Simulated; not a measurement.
# Sn6Ir6, a composed functional: a self-consistent calculation at fixed positions

Program: an electronic-structure code (development build), plane waves with its own PAW datasets. The cell is a slab in vacuum. It was generated, and needn't be a real material.

## Input

Lengths are in Å, energies in eV and positions fractional. Keys for the starting density, mixing and convergence are left out.

```yaml
crystal:
  lattice:
    - [3.915405, 0.0, 0.0]
    - [1.84261, -3.547283, 0.0]
    - [0.0, 0.0, 32.7422305]
  atoms:
    - { symbol: Sn, position: [0.304541, 0.31199, 0.3454203] }
    - { symbol: Sn, position: [0.310064, 0.291479, 0.52415593] }
    - { symbol: Sn, position: [0.313447, 0.23757, 0.69945771] }
    - { symbol: Sn, position: [0.653577, 0.686751, 0.25960357] }
    - { symbol: Sn, position: [0.6548, 0.610641, 0.43795101] }
    - { symbol: Sn, position: [0.658951, 0.584355, 0.61181985] }
    - { symbol: Ir, position: [0.990766, 0.999447, 0.3051225] }
    - { symbol: Ir, position: [0.015078, 0.925737, 0.4771398] }
    - { symbol: Ir, position: [0.00308, 0.919627, 0.65717116] }
    - { symbol: Ir, position: [0.018573, 0.976348, 0.39283765] }
    - { symbol: Ir, position: [0.977136, 0.928069, 0.5696184] }
    - { symbol: Ir, position: [0.956825, 0.93058, 0.74039643] }
kpoints:
  mp_grid: { grid: [5, 5, 1], shift: [0.0, 0.5, 0.0] }
magnetization:
  spin_polarized: false
scf:
  occupations: { method: fermi_dirac, width: 0.0243 }
  lower_state_search: "off"
hamiltonian:
  pseudopotentials: { kind: paw }
  xc: { exchange: slater, correlation: vwn5 }
efield:
  axis: 3
  dipole_correction: true
basis:
  ecutwfc: 420
```

## Result

- Free energy: -105263.2110 eV per cell, -8771.9342 eV per atom (its zero depends on the PAW datasets)
- Energy extrapolated to zero smearing: -105263.2032 eV per cell
- Valence electrons: 186
- k-points at the start of the run: 13
- Spin: not polarised

Electrons near each atom are the smooth valence density's integral over a sphere (radii in Å: Sn 1.40, Ir 1.40). The spheres may overlap, only waves up to 11 Å⁻¹ are summed, and the values aren't ionic charges.

| Atom | Electrons |
|---|---|
| Sn 1 | 12.47 |
| Sn 2 | 12.37 |
| Sn 3 | 12.51 |
| Sn 4 | 12.20 |
| Sn 5 | 12.49 |
| Sn 6 | 12.43 |
| Ir 7 | 16.09 |
| Ir 8 | 16.10 |
| Ir 9 | 16.09 |
| Ir 10 | 16.01 |
| Ir 11 | 16.03 |
| Ir 12 | 15.82 |

Long-wave Fourier components of the smooth valence density, as its integral over the cell times exp(-iG·r), in electrons:

| h k l | d, Å | Re | Im |
|---|---|---|---|
| 0 0 1 | 32.742 | -112 | 2.94 |
| 0 0 2 | 16.371 | -10.1 | -0.18 |
| 0 0 3 | 10.914 | 37.0 | -3.19 |
| 0 0 4 | 8.186 | 8.92 | 1.42 |
| 0 0 5 | 6.548 | -21.3 | 0.72 |
| 0 0 6 | 5.457 | -8.23 | 2.44 |
| 0 0 7 | 4.678 | 16.0 | -5.75 |
| 0 0 8 | 4.093 | 2.98 | 2.97 |
| 0 0 9 | 3.638 | -5.69 | 0.62 |
| 0 1 0 | 3.547 | 40.1 | 14.7 |
| 0 1 1 | 3.527 | -20.4 | 0.60 |
| 0 1 -1 | 3.527 | -22.5 | -15.4 |
| 1 0 0 | 3.475 | 42.0 | -0.17 |
| 0 1 2 | 3.467 | -2.78 | 2.42 |

This state isn't known to be the ground state.
